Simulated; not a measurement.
# CePd3B2, PBE: a self-consistent calculation at fixed positions

Program: an electronic-structure code (development build), plane waves with its own PAW datasets. The cell is disordered. It was generated, and needn't be a real material.

## Input

Lengths are in Å, energies in eV and positions fractional. Keys for the starting density, mixing and convergence are left out.

```yaml
crystal:
  lattice:
    - [5.267423, -0.518218, 1.004027]
    - [0.335098, 4.899956, -0.485753]
    - [0.496468, -0.69571, 3.668195]
  atoms:
    - { symbol: Ce, position: [0.782436, 0.298212, 0.841514] }
    - { symbol: Pd, position: [0.310071, 0.837912, 0.620161] }
    - { symbol: Pd, position: [0.992142, 0.783373, 0.249791] }
    - { symbol: Pd, position: [0.213164, 0.31939, 0.144882] }
    - { symbol: B, position: [0.448476, 0.229459, 0.475281] }
    - { symbol: B, position: [0.673095, 0.806319, 0.908758] }
kpoints:
  mp_grid: { grid: [4, 4, 5], shift: [0.0, 0.0, 0.0] }
magnetization:
  spin_polarized: false
scf:
  occupations: { method: fermi_dirac }
  lower_state_search: "off"
hamiltonian:
  pseudopotentials: { kind: paw }
  xc: pbe
basis:
  ecutwfc: 420
```

## Result

- Free energy: -27804.2981 eV per cell, -4634.0497 eV per atom (its zero depends on the PAW datasets)
- Energy extrapolated to zero smearing: -27804.2024 eV per cell
- Valence electrons: 72
- k-points at the start of the run: 42
- Spin: not polarised

Electrons near each atom are the smooth valence density's integral over a sphere (radii in Å: Ce 1.40, Pd 1.40, B 1.15). The spheres may overlap, only waves up to 11 Å⁻¹ are summed, and the values aren't ionic charges.

| Atom | Electrons |
|---|---|
| Ce 1 | 9.58 |
| Pd 2 | 17.40 |
| Pd 3 | 17.50 |
| Pd 4 | 17.57 |
| B 5 | 2.67 |
| B 6 | 2.42 |

Long-wave Fourier components of the smooth valence density, as its integral over the cell times exp(-iG·r), in electrons:

| h k l | d, Å | Re | Im |
|---|---|---|---|
| 1 0 0 | 5.084 | 11.6 | -18.9 |
| 0 1 0 | 4.747 | 3.33 | 6.15 |
| 1 1 0 | 3.551 | -0.11 | 3.59 |
| 0 0 1 | 3.426 | 1.36 | -8.79 |
| 1 0 1 | 3.405 | 0.25 | -11.8 |
| 1 -1 0 | 3.394 | -3.39 | -7.68 |
| 0 1 -1 | 3.221 | -7.61 | -19.4 |
| 1 -1 1 | 3.144 | 7.61 | -14.2 |
| 2 0 0 | 2.542 | -9.06 | 4.35 |
| 1 1 1 | 2.499 | 9.11 | 17.1 |
| 1 0 -1 | 2.488 | 8.69 | 16.9 |
| 0 1 1 | 2.478 | -7.88 | -7.32 |
| 2 0 1 | 2.464 | -10.3 | -18.1 |
| 1 1 -1 | 2.433 | -26.4 | -6.35 |

This state isn't known to be the ground state.
